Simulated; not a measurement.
# Se4Li2Nb2, a composed functional: a self-consistent calculation at fixed positions

Program: an electronic-structure code (development build), plane waves with its own PAW datasets. The cell is a known structure type with other elements put in, at an estimated volume. It was generated, and needn't be a real material.

## Input

Lengths are in Å, energies in eV and positions fractional. Keys for the starting density, mixing and convergence are left out.

```yaml
crystal:
  lattice:
    - [1.749121, 3.029566, 0.0]
    - [-1.749121, 3.029566, 0.0]
    - [0.0, 0.0, 13.54768]
  atoms:
    - { symbol: Se, position: [0.3333, 0.3334, 0.128] }
    - { symbol: Se, position: [0.6666, 0.6667, 0.628] }
    - { symbol: Se, position: [0.3333, 0.3334, 0.372] }
    - { symbol: Se, position: [0.6667, 0.6667, 0.872] }
    - { symbol: Li, position: [0.0, 0.0, 0.0] }
    - { symbol: Li, position: [0.0, 0.0, 0.5] }
    - { symbol: Nb, position: [0.0, 0.0, 0.25] }
    - { symbol: Nb, position: [0.0, 0.0, 0.75] }
kpoints:
  mp_grid: { grid: [6, 6, 2], shift: [0.0, 0.0, 0.0] }
magnetization:
  spin_polarized: false
scf:
  occupations: { method: fermi_dirac }
  lower_state_search: "off"
hamiltonian:
  pseudopotentials: { kind: paw }
  xc: { exchange: r2scan, correlation: pbe }
basis:
  ecutwfc: 500
```

## Result

- Free energy: -31457.5011 eV per cell, -3932.1876 eV per atom (its zero depends on the PAW datasets)
- Energy extrapolated to zero smearing: -31457.5003 eV per cell
- Valence electrons: 96
- k-points at the start of the run: 26
- Spin: not polarised

Electrons near each atom are the smooth valence density's integral over a sphere (radii in Å: Se 1.40, Li 1.40, Nb 1.40). The spheres may overlap, only waves up to 11 Å⁻¹ are summed, and the values aren't ionic charges.

| Atom | Electrons |
|---|---|
| Se 1 | 15.31 |
| Se 2 | 15.31 |
| Se 3 | 15.31 |
| Se 4 | 15.31 |
| Li 5 | 2.77 |
| Li 6 | 2.77 |
| Nb 7 | 11.38 |
| Nb 8 | 11.38 |

Long-wave Fourier components of the smooth valence density, as its integral over the cell times exp(-iG·r), in electrons:

| h k l | d, Å | Re | Im |
|---|---|---|---|
| 0 0 2 | 6.774 | -19.5 | 0.00 |
| 0 0 4 | 3.387 | -27.8 | 0.00 |
| 0 1 0 | 3.030 | -4.69 | 0.01 |
| 1 0 0 | 3.030 | -4.68 | 0.00 |
| 1 1 0 | 3.030 | -4.68 | 0.00 |
| 0 1 1 | 2.957 | -26.9 | 0.01 |
| 0 1 -1 | 2.957 | 26.9 | -0.01 |
| 1 0 1 | 2.957 | -26.9 | 0.00 |
| 1 0 -1 | 2.957 | 26.9 | 0.01 |
| 1 1 1 | 2.957 | 26.9 | 0.00 |
| 1 1 -1 | 2.957 | -26.9 | 0.01 |
| 0 1 2 | 2.766 | -7.94 | 0.00 |
| 0 1 -2 | 2.766 | -7.94 | 0.00 |
| 1 0 2 | 2.766 | -7.94 | 0.01 |

This state isn't known to be the ground state.
